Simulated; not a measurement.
# K2PtS2, a composed functional: a self-consistent calculation at fixed positions

Program: an electronic-structure code (development build), plane waves with its own PAW datasets. The cell is strained, with displaced atoms. It was generated, and needn't be a real material.

## Input

Lengths are in Å, energies in eV and positions fractional. Keys for the starting density, mixing and convergence are left out.

```yaml
crystal:
  lattice:
    - [0.120076, 0.043086, 3.763306]
    - [4.658741, -3.430225, 1.995867]
    - [4.85829, 3.85323, -1.682467]
  atoms:
    - { symbol: K, position: [0.433511, 0.734078, 0.701551] }
    - { symbol: K, position: [0.454032, 0.328894, 0.290239] }
    - { symbol: Pt, position: [0.018148, 0.99164, 0.994809] }
    - { symbol: S, position: [0.754924, 0.756045, 0.236963] }
    - { symbol: S, position: [0.289982, 0.215709, 0.771234] }
kpoints:
  mp_grid: { grid: [4, 2, 2], shift: [0, 0, 0] }
magnetization:
  spin_polarized: false
scf:
  occupations: { method: fermi_dirac }
hamiltonian:
  pseudopotentials: { kind: paw }
  xc:
    exchange: pbe
    correlation: pbe
    exx: { coeff: 0.402, omega: 0.277 }
basis:
  ecutwfc: 420
```

## Result

The hybrid ran on the mesh above. Its free energy and density were then corrected to a 5×3×3 mesh, by adding the change that a PBE run showed between the two meshes.

- Free energy: -17415.2566 eV per cell, -3483.0513 eV per atom (its zero depends on the PAW datasets)
- Valence electrons: 48
- k-points at the start of the run: 12
- Spin: not polarised

Electrons near each atom are the smooth valence density's integral over a sphere (radii in Å: K 1.40, Pt 1.40, S 1.32). The spheres may overlap, only waves up to 11 Å⁻¹ are summed, and the values aren't ionic charges.

| Atom | Electrons |
|---|---|
| K 1 | 7.87 |
| K 2 | 7.85 |
| Pt 3 | 16.86 |
| S 4 | 5.27 |
| S 5 | 5.30 |

Long-wave Fourier components of the smooth valence density, as the integral over the cell of the density times exp(-iG·r), in electrons:

| h k l | d, Å | Re | Im |
|---|---|---|---|
| 0 0 1 | 6.044 | 12.7 | 0.37 |
| 0 1 0 | 5.556 | 12.4 | 1.78 |
| 0 1 1 | 4.738 | 12.0 | 3.76 |
| 0 1 -1 | 3.652 | 17.3 | -3.16 |
| 1 1 0 | 3.571 | 9.60 | 0.24 |
| 1 0 -1 | 3.419 | 7.73 | -0.25 |
| 1 0 0 | 3.367 | 0.88 | -5.13 |
| 1 1 -1 | 3.316 | 0.26 | -2.53 |
| 0 0 2 | 3.022 | -2.93 | 0.55 |
| 0 1 2 | 2.995 | 18.6 | 0.18 |
| 1 1 1 | 2.879 | 17.8 | 1.15 |
| 0 2 1 | 2.811 | 17.4 | -1.13 |
| 0 2 0 | 2.778 | -1.41 | 3.26 |
| 1 2 0 | 2.738 | 16.7 | -0.40 |

This state isn't known to be the ground state.
